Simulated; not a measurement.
# Sn2Yb4Ni4Cu2Ge2, PBE: a self-consistent calculation at fixed positions

Program: an electronic-structure code (development build), plane waves with its own PAW datasets. The cell is a stack of two films. It was generated, and needn't be a real material.

## Input

Lengths are in Å, energies in eV and positions fractional. Keys for the starting density, mixing and convergence are left out.

```yaml
crystal:
  lattice:
    - [4.358836, 0.015857, 0.01078]
    - [2.165683, -3.783502, 0.008489]
    - [0.037757, -0.012537, 15.249344]
  atoms:
    - { symbol: Sn, position: [0.042223, 0.946042, 0.210642] }
    - { symbol: Sn, position: [0.385942, 0.21332, 0.471134] }
    - { symbol: Yb, position: [0.400916, 0.246856, 0.082016] }
    - { symbol: Yb, position: [0.724552, 0.577092, 0.353642] }
    - { symbol: Ni, position: [0.108456, 0.91735, 0.031728] }
    - { symbol: Ni, position: [0.483367, 0.134295, 0.277457] }
    - { symbol: Ni, position: [0.732638, 0.568253, 0.150559] }
    - { symbol: Ni, position: [0.058969, 0.880515, 0.413348] }
    - { symbol: Cu, position: [0.270516, 0.749622, 0.578425] }
    - { symbol: Cu, position: [0.667369, 0.049356, 0.801678] }
    - { symbol: Yb, position: [0.994149, 0.316687, 0.689791] }
    - { symbol: Yb, position: [0.996113, 0.419148, 0.918328] }
    - { symbol: Ge, position: [0.299047, 0.744502, 0.820667] }
    - { symbol: Ge, position: [0.711878, 0.999193, 0.604599] }
kpoints:
  mp_grid: { grid: [5, 5, 2], shift: [0.0, 0.0, 0.5] }
magnetization:
  spin_polarized: false
scf:
  occupations: { method: fermi_dirac }
  lower_state_search: "off"
hamiltonian:
  pseudopotentials: { kind: paw }
  xc: pbe
basis:
  ecutwfc: 420
```

## Result

- Free energy: -112428.8111 eV per cell, -8030.6294 eV per atom (its zero depends on the PAW datasets)
- Energy extrapolated to zero smearing: -112428.5092 eV per cell
- Valence electrons: 262
- k-points at the start of the run: 25
- Spin: not polarised

Electrons near each atom are the smooth valence density's integral over a sphere (radii in Å: Sn 1.40, Yb 1.40, Ni 1.38, Cu 1.40, Ge 1.40). The spheres may overlap, only waves up to 11 Å⁻¹ are summed, and the values aren't ionic charges.

| Atom | Electrons |
|---|---|
| Sn 1 | 12.51 |
| Sn 2 | 12.53 |
| Yb 3 | 22.34 |
| Yb 4 | 22.35 |
| Ni 5 | 17.65 |
| Ni 6 | 17.77 |
| Ni 7 | 17.65 |
| Ni 8 | 17.73 |
| Cu 9 | 18.82 |
| Cu 10 | 18.63 |
| Yb 11 | 22.16 |
| Yb 12 | 22.14 |
| Ge 13 | 13.08 |
| Ge 14 | 13.41 |

Long-wave Fourier components of the smooth valence density, as its integral over the cell times exp(-iG·r), in electrons:

| h k l | d, Å | Re | Im |
|---|---|---|---|
| 0 0 1 | 15.249 | 2.00 | -9.77 |
| 0 0 2 | 7.625 | -5.58 | -3.96 |
| 0 0 3 | 5.083 | 5.77 | -14.3 |
| 0 0 4 | 3.812 | -31.9 | -21.4 |
| 0 1 0 | 3.791 | 17.8 | -7.25 |
| 1 0 0 | 3.791 | 14.3 | -3.56 |
| 1 1 0 | 3.767 | -4.62 | -2.70 |
| 1 0 1 | 3.682 | 16.1 | 16.7 |
| 0 1 1 | 3.681 | -3.95 | -17.1 |
| 0 1 -1 | 3.678 | -18.3 | -21.9 |
| 1 0 -1 | 3.676 | 0.41 | -26.2 |
| 1 1 1 | 3.662 | -15.1 | 1.04 |
| 1 1 -1 | 3.653 | -12.6 | -8.65 |
| 1 0 2 | 3.399 | 0.07 | -30.6 |

This state isn't known to be the ground state.
